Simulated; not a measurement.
# Li2Be2B2O6, r2SCAN: a self-consistent calculation at fixed positions

Program: an electronic-structure code (development build), plane waves with its own PAW datasets. The cell is strained, with displaced atoms. It was generated, and needn't be a real material.

## Input

Lengths are in Å, energies in eV and positions fractional. Keys for the starting density, mixing and convergence are left out.

```yaml
crystal:
  lattice:
    - [4.716087, 0.036456, -0.008706]
    - [2.346909, 4.158906, -0.051462]
    - [1.857407, 1.459074, 5.481617]
  atoms:
    - { symbol: Li, position: [0.748087, 0.129127, 0.167599] }
    - { symbol: Li, position: [0.244156, 0.869149, 0.837334] }
    - { symbol: Be, position: [0.372335, 0.720998, 0.324844] }
    - { symbol: Be, position: [0.6055, 0.283746, 0.669253] }
    - { symbol: B, position: [0.060102, 0.40667, 0.271977] }
    - { symbol: B, position: [0.909672, 0.608561, 0.724458] }
    - { symbol: O, position: [0.143609, 0.6997, 0.204286] }
    - { symbol: O, position: [0.865119, 0.319809, 0.799252] }
    - { symbol: O, position: [0.330302, 0.073158, 0.266999] }
    - { symbol: O, position: [0.691537, 0.89947, 0.737942] }
    - { symbol: O, position: [0.285015, 0.553426, 0.66193] }
    - { symbol: O, position: [0.757315, 0.39449, 0.356148] }
kpoints:
  mp_grid: { grid: [5, 5, 3], shift: [0.5, 0.0, 0.5] }
magnetization:
  spin_polarized: false
scf:
  occupations: { method: gaussian, width: 0.0956 }
  lower_state_search: "off"
hamiltonian:
  pseudopotentials: { kind: paw }
  xc: r2scan
basis:
  ecutwfc: 500
```

## Result

- Free energy: -4336.3306 eV per cell, -361.3609 eV per atom (its zero depends on the PAW datasets)
- Energy extrapolated to zero smearing: -4336.3306 eV per cell
- Valence electrons: 52
- k-points at the start of the run: 38
- Spin: not polarised

Electrons near each atom are the smooth valence density's integral over a sphere (radii in Å: Li 1.40, Be 1.31, B 1.15, O 0.95). The spheres may overlap, only waves up to 11 Å⁻¹ are summed, and the values aren't ionic charges.

| Atom | Electrons |
|---|---|
| Li 1 | 3.43 |
| Li 2 | 3.30 |
| Be 3 | 4.59 |
| Be 4 | 4.94 |
| B 5 | 4.40 |
| B 6 | 5.11 |
| O 7 | 5.89 |
| O 8 | 5.93 |
| O 9 | 5.92 |
| O 10 | 6.06 |
| O 11 | 5.95 |
| O 12 | 5.99 |

Long-wave Fourier components of the smooth valence density, as its integral over the cell times exp(-iG·r), in electrons:

| h k l | d, Å | Re | Im |
|---|---|---|---|
| 0 0 1 | 5.501 | -3.49 | 0.33 |
| 1 0 0 | 4.033 | 2.99 | 0.38 |
| 0 1 0 | 4.016 | -3.90 | -0.36 |
| 1 1 1 | 3.902 | -2.63 | -0.81 |
| 1 1 0 | 3.790 | 3.39 | -0.41 |
| 0 1 1 | 3.702 | 1.86 | -0.95 |
| 1 0 1 | 3.544 | -4.00 | -0.83 |
| 1 0 -1 | 3.023 | 8.50 | -0.07 |
| 0 1 -1 | 2.922 | 7.24 | 2.69 |
| 1 1 2 | 2.797 | 16.9 | -0.54 |
| 0 0 2 | 2.751 | -22.7 | 0.75 |
| 1 1 -1 | 2.676 | 2.42 | 0.92 |
| 0 1 2 | 2.582 | 4.58 | -0.60 |
| 1 0 2 | 2.471 | -7.63 | 1.57 |

This state isn't known to be the ground state.
